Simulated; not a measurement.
# InKRb2F6, PBE: a self-consistent calculation at fixed positions

Program: an electronic-structure code (development build), plane waves with its own PAW datasets. The cell matches entry 1529482 of the Crystallography Open Database, at 1.008 times its volume per atom.

## Input

Lengths are in Å, energies in eV and positions fractional. Keys for the starting density, mixing and convergence are left out.

```yaml
crystal:
  lattice:
    - [0.0, 4.557346, 4.557346]
    - [4.557346, 0.0, 4.557346]
    - [4.557346, 4.557346, 0.0]
  atoms:
    - { symbol: In, position: [0.0, 0.0, 0.0] }
    - { symbol: K, position: [0.5, 0.5, 0.5] }
    - { symbol: Rb, position: [0.25, 0.25, 0.25] }
    - { symbol: Rb, position: [0.75, 0.75, 0.75] }
    - { symbol: F, position: [0.228, 0.228, 0.772] }
    - { symbol: F, position: [0.772, 0.772, 0.228] }
    - { symbol: F, position: [0.772, 0.228, 0.228] }
    - { symbol: F, position: [0.228, 0.772, 0.772] }
    - { symbol: F, position: [0.228, 0.772, 0.228] }
    - { symbol: F, position: [0.772, 0.228, 0.772] }
kpoints:
  mp_grid: { grid: [4, 4, 4], shift: [0.0, 0.0, 0.0] }
magnetization:
  spin_polarized: false
scf:
  occupations: { method: fermi_dirac }
  lower_state_search: "off"
hamiltonian:
  pseudopotentials: { kind: paw }
  xc: pbe
basis:
  ecutwfc: 420
```

## Result

- Free energy: -18531.0089 eV per cell, -1853.1009 eV per atom (its zero depends on the PAW datasets)
- Energy extrapolated to zero smearing: -18531.0089 eV per cell
- Valence electrons: 82
- k-points at the start of the run: 8
- Spin: not polarised

Electrons near each atom are the smooth valence density's integral over a sphere (radii in Å: In 1.40, K 1.40, Rb 1.40, F 0.96). The spheres may overlap, only waves up to 11 Å⁻¹ are summed, and the values aren't ionic charges.

| Atom | Electrons |
|---|---|
| In 1 | 11.75 |
| K 2 | 7.95 |
| Rb 3 | 7.43 |
| Rb 4 | 7.43 |
| F 5 | 6.71 |
| F 6 | 6.71 |
| F 7 | 6.71 |
| F 8 | 6.71 |
| F 9 | 6.71 |
| F 10 | 6.71 |

Long-wave Fourier components of the smooth valence density, as its integral over the cell times exp(-iG·r), in electrons:

| h k l | d, Å | Re | Im |
|---|---|---|---|
| 0 0 1 | 5.262 | 8.61 | 0.00 |
| 0 1 0 | 5.262 | 8.61 | 0.00 |
| 1 0 0 | 5.262 | 8.61 | 0.00 |
| 1 1 1 | 5.262 | 8.61 | 0.00 |
| 0 1 1 | 4.557 | 17.6 | 0.00 |
| 1 0 1 | 4.557 | 17.6 | 0.00 |
| 1 1 0 | 4.557 | 17.6 | 0.00 |
| 0 1 -1 | 3.223 | 11.8 | 0.00 |
| 1 0 -1 | 3.223 | 11.8 | 0.00 |
| 1 1 2 | 3.223 | 11.8 | 0.00 |
| 1 2 1 | 3.223 | 11.8 | 0.00 |
| 1 -1 0 | 3.223 | 11.8 | 0.00 |
| 2 1 1 | 3.223 | 11.8 | 0.00 |
| 0 1 2 | 2.748 | 0.94 | 0.00 |

This state isn't known to be the ground state.
